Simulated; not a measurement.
# TiBiNiBe2N, PBE +U: a self-consistent calculation at fixed positions

Program: an electronic-structure code (development build), plane waves with its own PAW datasets. The cell is a stack of two films. It was generated, and needn't be a real material.

## Input

Lengths are in Å, energies in eV and positions fractional. Keys for the starting density, mixing and convergence are left out.

```yaml
crystal:
  lattice:
    - [3.862585, -0.002321, -0.004543]
    - [1.929282, 3.247565, 0.00302]
    - [-0.008504, 0.011439, 7.137581]
  atoms:
    - { symbol: Ti, position: [0.150054, 0.796733, 0.33945], spin: 1.0 }
    - { symbol: Bi, position: [0.5047, 0.110661, 0.503137] }
    - { symbol: Ni, position: [0.878524, 0.452582, 0.175916], spin: 2.0 }
    - { symbol: Be, position: [0.956127, 0.691303, 0.726556] }
    - { symbol: Be, position: [0.631695, 0.360221, 0.871921] }
    - { symbol: "N", position: [0.941615, 0.695648, 0.937571] }
kpoints:
  mp_grid: { grid: [5, 6, 3], shift: [0.5, 0.5, 0.0] }
magnetization:
  spin_polarized: true
scf:
  occupations: { method: fermi_dirac }
  lower_state_search: "off"
hamiltonian:
  pseudopotentials: { kind: paw }
  xc: pbe
  hubbard:
    projectors: all-electron-ortho-atomic
    sites:
      - { species: Ni, l: d, u_eff: 1.17 }
      - { species: Ti, l: d, u_eff: 2.14 }
basis:
  ecutwfc: 420
```

## Result

- Free energy: -21298.5849 eV per cell, -3549.7641 eV per atom (its zero depends on the PAW datasets)
- Energy extrapolated to zero smearing: -21298.5503 eV per cell
- Valence electrons: 54
- k-points at the start of the run: 45
- Spin: collinear, with every site's spin moment under 0.01 μB

Electrons near each atom are the smooth valence density's integral over a sphere (radii in Å: Ti 1.40, Bi 1.40, Ni 1.38, Be 1.31, N 1.02). The spheres may overlap, only waves up to 11 Å⁻¹ are summed, and the values aren't ionic charges.

| Atom | Electrons |
|---|---|
| Ti 1 | 11.36 |
| Bi 2 | 13.41 |
| Ni 3 | 17.79 |
| Be 4 | 3.01 |
| Be 5 | 1.46 |
| N 6 | 4.77 |

Long-wave Fourier components of the smooth valence density, as its integral over the cell times exp(-iG·r), in electrons:

| h k l | d, Å | Re | Im |
|---|---|---|---|
| 0 0 1 | 7.138 | -6.09 | -19.6 |
| 0 0 2 | 3.569 | -1.11 | -1.40 |
| 1 0 0 | 3.322 | 9.86 | 5.76 |
| 1 1 0 | 3.318 | -8.36 | -0.67 |
| 0 1 0 | 3.249 | -6.47 | 1.34 |
| 1 0 -1 | 3.016 | 10.1 | 19.6 |
| 1 1 -1 | 3.010 | 7.78 | -8.62 |
| 1 1 1 | 3.009 | -12.7 | -10.4 |
| 1 0 1 | 3.007 | 15.3 | -2.59 |
| 0 1 1 | 2.960 | -13.2 | 11.3 |
| 0 1 -1 | 2.953 | -14.8 | -6.99 |
| 1 0 -2 | 2.436 | -21.6 | -0.36 |
| 1 1 -2 | 2.431 | 7.01 | 1.76 |
| 1 1 2 | 2.430 | -16.0 | 19.7 |

This state isn't known to be the ground state.
